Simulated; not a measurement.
# O10Sr2CsTa3, LDA: a self-consistent calculation at fixed positions

Program: an electronic-structure code (development build), plane waves with its own PAW datasets. The cell is strained, with displaced atoms. It was generated, and needn't be a real material.

## Input

Lengths are in Å, energies in eV and positions fractional. Keys for the starting density, mixing and convergence are left out.

```yaml
crystal:
  lattice:
    - [3.90017597, 0.01107261, 0.00661873]
    - [0.01107261, 3.92273726, 0.00213652]
    - [0.02637288, 0.00851314, 15.56646714]
  atoms:
    - { symbol: O, position: [0.98786142, 0.48841095, 0.25111374] }
    - { symbol: O, position: [0.50674397, 0.01762729, 0.25661012] }
    - { symbol: O, position: [7.359e-05, 0.4937596, 0.74371598] }
    - { symbol: O, position: [0.50846176, 0.99736239, 0.74527945] }
    - { symbol: Sr, position: [0.49711293, 0.51926209, 0.14252109] }
    - { symbol: Sr, position: [0.48445794, 0.50078079, 0.86200348] }
    - { symbol: O, position: [0.99881915, 0.97334175, 0.39691703] }
    - { symbol: O, position: [0.99905603, 0.99241241, 0.60634908] }
    - { symbol: Cs, position: [0.48252613, 0.51007464, 0.50323247] }
    - { symbol: Ta, position: [0.96694056, 0.99342827, 0.28629008] }
    - { symbol: Ta, position: [0.98462513, 0.98116426, 0.71100442] }
    - { symbol: O, position: [0.03103039, 0.02854922, 0.13331361] }
    - { symbol: O, position: [0.99747399, 0.02782769, 0.87145462] }
    - { symbol: O, position: [0.97519605, 0.48854064, 0.99731085] }
    - { symbol: O, position: [0.51994243, 0.02909559, 0.00384551] }
    - { symbol: Ta, position: [0.98707198, 0.03518663, 0.99209318] }
kpoints:
  mp_grid: { grid: [5, 5, 2], shift: [0.5, 0.0, 0.5] }
magnetization:
  spin_polarized: false
scf:
  occupations: { method: fermi_dirac, width: 0.0316 }
  lower_state_search: "off"
hamiltonian:
  pseudopotentials: { kind: paw }
  xc: lda
basis:
  ecutwfc: 420
```

## Result

- Free energy: -47014.6504 eV per cell, -2938.4156 eV per atom (its zero depends on the PAW datasets)
- Energy extrapolated to zero smearing: -47014.6504 eV per cell
- Valence electrons: 128
- k-points at the start of the run: 25
- Spin: not polarised

Electrons near each atom are the smooth valence density's integral over a sphere (radii in Å: O 0.95, Sr 1.40, Cs 1.40, Ta 1.40). The spheres may overlap, only waves up to 11 Å⁻¹ are summed, and the values aren't ionic charges.

| Atom | Electrons |
|---|---|
| O 1 | 5.73 |
| O 2 | 5.78 |
| O 3 | 5.73 |
| O 4 | 5.75 |
| Sr 5 | 8.06 |
| Sr 6 | 8.05 |
| O 7 | 5.77 |
| O 8 | 5.91 |
| Cs 9 | 6.67 |
| Ta 10 | 12.28 |
| Ta 11 | 12.59 |
| O 12 | 5.61 |
| O 13 | 5.73 |
| O 14 | 5.85 |
| O 15 | 5.82 |
| Ta 16 | 12.48 |

Long-wave Fourier components of the smooth valence density, as the integral over the cell of the density times exp(-iG·r), in electrons:

| h k l | d, Å | Re | Im |
|---|---|---|---|
| 0 0 1 | 15.566 | 20.2 | 0.43 |
| 0 0 2 | 7.783 | -14.4 | 0.17 |
| 0 0 3 | 5.189 | 12.2 | 2.71 |
| 0 1 0 | 3.923 | 28.3 | -2.56 |
| 1 0 0 | 3.900 | 28.4 | 3.47 |
| 0 0 4 | 3.892 | 22.3 | 3.53 |
| 0 1 1 | 3.805 | -0.85 | -5.17 |
| 0 1 -1 | 3.803 | 0.13 | -5.40 |
| 1 0 1 | 3.786 | 0.83 | 1.67 |
| 1 0 -1 | 3.780 | -0.66 | 0.11 |
| 0 1 2 | 3.505 | -5.56 | -1.94 |
| 0 1 -2 | 3.501 | -6.56 | -3.03 |
| 1 0 2 | 3.492 | -6.76 | -0.48 |
| 1 0 -2 | 3.482 | -4.65 | -1.72 |

This state isn't known to be the ground state.
